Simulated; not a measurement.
# Ti2F9Ca2, r2SCAN: a self-consistent calculation at fixed positions

Program: an electronic-structure code (development build), plane waves with its own PAW datasets. The cell is a crystal's, with a point defect. It was generated, and needn't be a real material.

## Input

Lengths are in Å, energies in eV and positions fractional. Keys for the starting density, mixing and convergence are left out.

```yaml
crystal:
  lattice:
    - [2.965961, 3.283835, 3.570796]
    - [2.93847, -3.458592, 3.759648]
    - [3.264199, 0.212498, -7.278723]
  atoms:
    - { symbol: Ti, position: [0.001973, 0.990639, 0.994376] }
    - { symbol: Ti, position: [0.005119, 0.006589, 0.506977] }
    - { symbol: F, position: [0.915781, 0.106996, 0.751804] }
    - { symbol: F, position: [0.095121, 0.88676, 0.238588] }
    - { symbol: F, position: [0.70827, 0.298899, 0.460375] }
    - { symbol: F, position: [0.693655, 0.299477, 0.036317] }
    - { symbol: F, position: [0.271773, 0.690339, 0.53403] }
    - { symbol: F, position: [0.314677, 0.719611, 0.967611] }
    - { symbol: F, position: [0.7324, 0.788416, 0.354259] }
    - { symbol: F, position: [0.222729, 0.206462, 0.615614] }
    - { symbol: F, position: [0.797886, 0.717101, 0.850159] }
    - { symbol: Ca, position: [0.533728, 0.427966, 0.744965] }
    - { symbol: Ca, position: [0.468375, 0.518038, 0.251904] }
kpoints:
  mp_grid: { grid: [4, 4, 3], shift: [0.0, 0.5, 0.5] }
magnetization:
  spin_polarized: false
scf:
  occupations: { method: fermi_dirac, width: 0.0114 }
  lower_state_search: "off"
hamiltonian:
  pseudopotentials: { kind: paw }
  xc: r2scan
total_charge: -2
basis:
  ecutwfc: 500
```

## Result

- Free energy: -15946.1079 eV per cell, -1226.6237 eV per atom (its zero depends on the PAW datasets)
- Energy extrapolated to zero smearing: -15946.1003 eV per cell
- Valence electrons: 109
- k-points at the start of the run: 24
- Spin: not polarised

Electrons near each atom are the smooth valence density's integral over a sphere (radii in Å: Ti 1.40, F 0.96, Ca 1.40). The spheres may overlap, only waves up to 11 Å⁻¹ are summed, and the values aren't ionic charges.

| Atom | Electrons |
|---|---|
| Ti 1 | 11.11 |
| Ti 2 | 11.87 |
| F 3 | 6.79 |
| F 4 | 6.76 |
| F 5 | 6.78 |
| F 6 | 6.77 |
| F 7 | 6.76 |
| F 8 | 6.77 |
| F 9 | 6.76 |
| F 10 | 6.85 |
| F 11 | 6.76 |
| Ca 12 | 8.45 |
| Ca 13 | 8.47 |

Long-wave Fourier components of the smooth valence density, as its integral over the cell times exp(-iG·r), in electrons:

| h k l | d, Å | Re | Im |
|---|---|---|---|
| 0 0 1 | 7.103 | -4.77 | 4.82 |
| 0 1 0 | 5.290 | 9.31 | 4.23 |
| 1 0 0 | 5.213 | 10.4 | 5.35 |
| 0 1 -1 | 5.089 | -12.0 | 5.41 |
| 1 0 -1 | 4.815 | -0.43 | 0.46 |
| 1 1 -1 | 4.649 | 1.99 | 4.34 |
| 1 1 0 | 4.193 | 50.1 | 0.49 |
| 1 0 1 | 3.777 | -0.74 | 7.97 |
| 0 1 1 | 3.714 | 8.50 | 6.05 |
| 1 1 -2 | 3.644 | 18.5 | 4.37 |
| 0 0 2 | 3.552 | 10.5 | 4.50 |
| 0 1 -2 | 3.511 | 29.2 | -0.18 |
| 1 -1 0 | 3.367 | 27.2 | -4.62 |
| 1 0 -2 | 3.350 | 29.1 | -3.46 |

This state isn't known to be the ground state.
